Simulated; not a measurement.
# CoCl2, HSE06: a self-consistent calculation at fixed positions

Program: an electronic-structure code (development build), plane waves with its own PAW datasets. The cell matches entry 9014719 of the Crystallography Open Database, at 1.034 times its volume per atom.

## Input

Lengths are in Å, energies in eV and positions fractional. Keys for the starting density, mixing and convergence are left out.

```yaml
crystal:
  lattice:
    - [1.79618168, 1.03702319, 5.85043623]
    - [-1.79618168, 1.03702319, 5.85043623]
    - [0.0, -2.0740565, 5.85043623]
  atoms:
    - { symbol: Co, position: [0.0, 0.0, 0.0], spin: 3.0 }
    - { symbol: Cl, position: [0.58913, 0.58914, 0.58913], spin: 0.0 }
    - { symbol: Cl, position: [0.41087, 0.41086, 0.41087], spin: 0.0 }
kpoints:
  mp_grid: { grid: [6, 6, 6], shift: [0, 0, 0] }
magnetization:
  spin_polarized: true
scf:
  occupations: { method: fermi_dirac }
hamiltonian:
  pseudopotentials: { kind: paw }
  xc: hse06
basis:
  ecutwfc: 420
```

## Result

- Free energy: -7288.0271 eV per cell, -2429.3424 eV per atom (its zero depends on the PAW datasets)
- Energy extrapolated to zero smearing: -7288.0271 eV per cell
- Valence electrons: 31
- k-points at the start of the run: 32
- Spin: collinear
- Total spin moment of the cell: about 3.0 μB

Electrons near each atom are the smooth valence density's integral over a sphere (radii in Å: Co 1.39, Cl 1.28). The spheres may overlap, only waves up to 11 Å⁻¹ are summed, and the values aren't ionic charges. The spin moments are the program's own, from other spheres that don't overlap.

| Atom | Electrons | Spin moment, μB |
|---|---|---|
| Co 1 | 15.99 | 2.70 |
| Cl 2 | 6.28 | 0.11 |
| Cl 3 | 6.28 | 0.11 |

Long-wave Fourier components of the smooth valence density, as its integral over the cell times exp(-iG·r), in electrons:

| h k l | d, Å | Re | Im |
|---|---|---|---|
| 1 1 1 | 5.850 | 16.6 | 0.00 |
| 0 0 1 | 3.063 | 6.38 | 0.00 |
| 0 1 0 | 3.063 | 6.38 | 0.00 |
| 1 0 0 | 3.063 | 6.38 | 0.00 |
| 0 1 1 | 2.932 | 15.2 | 0.00 |
| 1 0 1 | 2.932 | 15.2 | 0.00 |
| 1 1 0 | 2.932 | 15.2 | 0.00 |
| 2 2 2 | 2.925 | 5.75 | 0.00 |
| 1 2 1 | 2.538 | 8.01 | 0.00 |
| 2 1 1 | 2.538 | 8.01 | 0.00 |
| 1 1 2 | 2.538 | 8.01 | 0.00 |
| 2 2 1 | 2.328 | 14.9 | 0.00 |
| 1 2 2 | 2.328 | 14.9 | 0.00 |
| 2 1 2 | 2.328 | 14.9 | 0.00 |

This state isn't known to be the ground state.
